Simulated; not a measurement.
# BrZnF3, r2SCAN: a self-consistent calculation at fixed positions

Program: an electronic-structure code (development build), plane waves with its own PAW datasets. The cell is a known structure type with other elements put in, at an estimated volume. It was generated, and needn't be a real material.

## Input

Lengths are in Å, energies in eV and positions fractional. Keys for the starting density, mixing and convergence are left out.

```yaml
crystal:
  lattice:
    - [3.952594, 0.0, 0.0]
    - [0.0, 3.952594, 0.0]
    - [0.0, 0.0, 3.952594]
  atoms:
    - { symbol: Br, position: [0.0, 0.0, 0.0] }
    - { symbol: Zn, position: [0.5, 0.5, 0.5] }
    - { symbol: F, position: [0.5, 0.5, 0.0] }
    - { symbol: F, position: [0.0, 0.5, 0.5] }
    - { symbol: F, position: [0.5, 0.0, 0.5] }
kpoints:
  mp_grid: { grid: [5, 5, 5], shift: [0.0, 0.0, 0.0] }
magnetization:
  spin_polarized: false
scf:
  occupations: { method: gaussian, width: 0.0482 }
  lower_state_search: "off"
hamiltonian:
  pseudopotentials: { kind: paw }
  xc: r2scan
basis:
  ecutwfc: 500
```

## Result

- Free energy: -8545.5058 eV per cell, -1709.1012 eV per atom (its zero depends on the PAW datasets)
- Energy extrapolated to zero smearing: -8545.5004 eV per cell
- Valence electrons: 40
- k-points at the start of the run: 10
- Spin: not polarised

Electrons near each atom are the smooth valence density's integral over a sphere (radii in Å: Br 1.40, Zn 1.40, F 0.96). The spheres may overlap, only waves up to 11 Å⁻¹ are summed, and the values aren't ionic charges.

| Atom | Electrons |
|---|---|
| Br 1 | 5.62 |
| Zn 2 | 11.85 |
| F 3 | 6.71 |
| F 4 | 6.71 |
| F 5 | 6.71 |

Long-wave Fourier components of the smooth valence density, as its integral over the cell times exp(-iG·r), in electrons:

| h k l | d, Å | Re | Im |
|---|---|---|---|
| 0 0 1 | 3.953 | -11.5 | 0.00 |
| 0 1 0 | 3.953 | -11.5 | 0.00 |
| 1 0 0 | 3.953 | -11.5 | 0.00 |
| 0 1 1 | 2.795 | 5.18 | 0.00 |
| 0 1 -1 | 2.795 | 5.18 | 0.00 |
| 1 0 1 | 2.795 | 5.18 | 0.00 |
| 1 0 -1 | 2.795 | 5.18 | 0.00 |
| 1 1 0 | 2.795 | 5.18 | 0.00 |
| 1 -1 0 | 2.795 | 5.18 | 0.00 |
| 1 1 1 | 2.282 | 7.79 | 0.00 |
| 1 1 -1 | 2.282 | 7.79 | 0.00 |
| 1 -1 1 | 2.282 | 7.79 | 0.00 |
| 1 -1 -1 | 2.282 | 7.79 | 0.00 |
| 0 0 2 | 1.976 | 19.0 | 0.00 |

This state isn't known to be the ground state.
